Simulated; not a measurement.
# Hg8Nd4, r2SCAN: a self-consistent calculation at fixed positions

Program: an electronic-structure code (development build), plane waves with its own PAW datasets. The cell is strained, with displaced atoms. It was generated, and needn't be a real material.

## Input

Lengths are in Å, energies in eV and positions fractional. Keys for the starting density, mixing and convergence are left out.

```yaml
crystal:
  lattice:
    - [2.430589, 4.219621, -3.450437]
    - [-2.534132, 4.426219, 3.627576]
    - [4.85707, 0.087037, 7.003024]
  atoms:
    - { symbol: Hg, position: [0.501922, 0.203347, 0.86162] }
    - { symbol: Hg, position: [0.260116, 0.472702, 0.146305] }
    - { symbol: Hg, position: [0.98741, 0.759839, 0.330427] }
    - { symbol: Hg, position: [0.717983, 0.929315, 0.599413] }
    - { symbol: Hg, position: [0.285544, 0.087057, 0.401675] }
    - { symbol: Hg, position: [0.065183, 0.244034, 0.665154] }
    - { symbol: Hg, position: [0.801565, 0.585922, 0.919377] }
    - { symbol: Hg, position: [0.551662, 0.79959, 0.137364] }
    - { symbol: Nd, position: [0.97602, 0.02091, 0.985089] }
    - { symbol: Nd, position: [0.539959, 0.524987, 0.530493] }
    - { symbol: Nd, position: [0.285968, 0.762187, 0.717968] }
    - { symbol: Nd, position: [0.780006, 0.290962, 0.236348] }
kpoints:
  mp_grid: { grid: [3, 3, 3], shift: [0.0, 0.0, 0.5] }
magnetization:
  spin_polarized: false
scf:
  occupations: { method: fermi_dirac }
  lower_state_search: standard
hamiltonian:
  pseudopotentials: { kind: paw }
  xc: r2scan
basis:
  ecutwfc: 500
```

## Result

- Free energy: -139996.4770 eV per cell, -11666.3731 eV per atom (its zero depends on the PAW datasets)
- Energy extrapolated to zero smearing: -139995.7601 eV per cell
- Valence electrons: 216
- k-points at the start of the run: 14
- Spin: not polarised

Electrons near each atom are the smooth valence density's integral over a sphere (radii in Å: Hg 1.40, Nd 1.40). The spheres may overlap, only waves up to 11 Å⁻¹ are summed, and the values aren't ionic charges.

| Atom | Electrons |
|---|---|
| Hg 1 | 18.76 |
| Hg 2 | 18.73 |
| Hg 3 | 18.73 |
| Hg 4 | 18.77 |
| Hg 5 | 18.78 |
| Hg 6 | 18.74 |
| Hg 7 | 18.75 |
| Hg 8 | 18.75 |
| Nd 9 | 11.58 |
| Nd 10 | 11.56 |
| Nd 11 | 11.57 |
| Nd 12 | 11.54 |

Long-wave Fourier components of the smooth valence density, as its integral over the cell times exp(-iG·r), in electrons:

| h k l | d, Å | Re | Im |
|---|---|---|---|
| 0 0 1 | 7.998 | 1.68 | -2.53 |
| 0 1 0 | 6.043 | 8.76 | 4.98 |
| 1 0 0 | 5.788 | -3.67 | 3.92 |
| 0 1 1 | 5.568 | -3.67 | 10.4 |
| 1 0 -1 | 5.349 | 3.36 | 16.1 |
| 1 1 0 | 4.319 | -18.8 | -0.07 |
| 0 1 -1 | 4.312 | -37.9 | -6.23 |
| 1 -1 -1 | 4.256 | -6.07 | -1.45 |
| 1 0 1 | 4.226 | -17.3 | 8.01 |
| 1 -1 0 | 4.054 | 19.5 | 2.06 |
| 0 0 2 | 3.999 | -6.42 | -8.97 |
| 0 1 2 | 3.824 | 14.9 | 11.6 |
| 1 1 1 | 3.807 | 6.85 | 2.85 |
| 1 1 -1 | 3.794 | -8.54 | 6.21 |

This state isn't known to be the ground state.
